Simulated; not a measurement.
# Pt4Ca2, r2SCAN: a self-consistent calculation at fixed positions

Program: an electronic-structure code (development build), plane waves with its own PAW datasets. The cell is a known structure type with other elements put in, then strained and with its atoms displaced. It was generated, and needn't be a real material.

## Input

Lengths are in Å, energies in eV and positions fractional. Keys for the starting density, mixing and convergence are left out.

```yaml
crystal:
  lattice:
    - [-0.012235, 4.636476, 4.606633]
    - [4.648847, 0.009594, 4.584803]
    - [4.693686, 4.659485, -0.035244]
  atoms:
    - { symbol: Pt, position: [0.608614, 0.611973, 0.631043] }
    - { symbol: Pt, position: [0.118468, 0.575387, 0.652289] }
    - { symbol: Pt, position: [0.628201, 0.609302, 0.155673] }
    - { symbol: Pt, position: [0.655276, 0.098519, 0.582226] }
    - { symbol: Ca, position: [0.045779, 0.94695, 0.017763] }
    - { symbol: Ca, position: [0.20613, 0.290484, 0.214759] }
kpoints:
  mp_grid: { grid: [4, 4, 4], shift: [0.5, 0.5, 0.5] }
magnetization:
  spin_polarized: false
scf:
  occupations: { method: fermi_dirac, width: 0.0278 }
  lower_state_search: "off"
hamiltonian:
  pseudopotentials: { kind: paw }
  xc: r2scan
basis:
  ecutwfc: 500
```

## Result

- Free energy: -53786.7480 eV per cell, -8964.4580 eV per atom (its zero depends on the PAW datasets)
- Energy extrapolated to zero smearing: -53786.7396 eV per cell
- Valence electrons: 92
- k-points at the start of the run: 32
- Spin: not polarised

Electrons near each atom are the smooth valence density's integral over a sphere (radii in Å: Pt 1.40, Ca 1.40). The spheres may overlap, only waves up to 11 Å⁻¹ are summed, and the values aren't ionic charges.

| Atom | Electrons |
|---|---|
| Pt 1 | 16.55 |
| Pt 2 | 16.55 |
| Pt 3 | 16.57 |
| Pt 4 | 16.55 |
| Ca 5 | 8.16 |
| Ca 6 | 8.17 |

Long-wave Fourier components of the smooth valence density, as its integral over the cell times exp(-iG·r), in electrons:

| h k l | d, Å | Re | Im |
|---|---|---|---|
| 0 0 1 | 5.402 | -14.6 | 10.3 |
| 1 0 0 | 5.367 | -10.3 | 13.4 |
| 1 1 1 | 5.348 | -13.6 | -16.0 |
| 0 1 0 | 5.334 | -19.3 | 12.7 |
| 0 1 1 | 4.677 | -2.33 | 0.58 |
| 1 0 1 | 4.643 | 7.40 | -6.67 |
| 1 1 0 | 4.613 | -0.89 | -0.42 |
| 1 1 2 | 3.307 | 10.0 | 9.85 |
| 1 0 -1 | 3.305 | 10.7 | -8.84 |
| 1 -1 0 | 3.284 | 10.8 | 5.78 |
| 0 1 -1 | 3.277 | 9.46 | 4.54 |
| 2 1 1 | 3.268 | 10.9 | -5.60 |
| 1 2 1 | 3.264 | 11.2 | -0.57 |
| 0 1 2 | 2.831 | 27.2 | 14.8 |

This state isn't known to be the ground state.
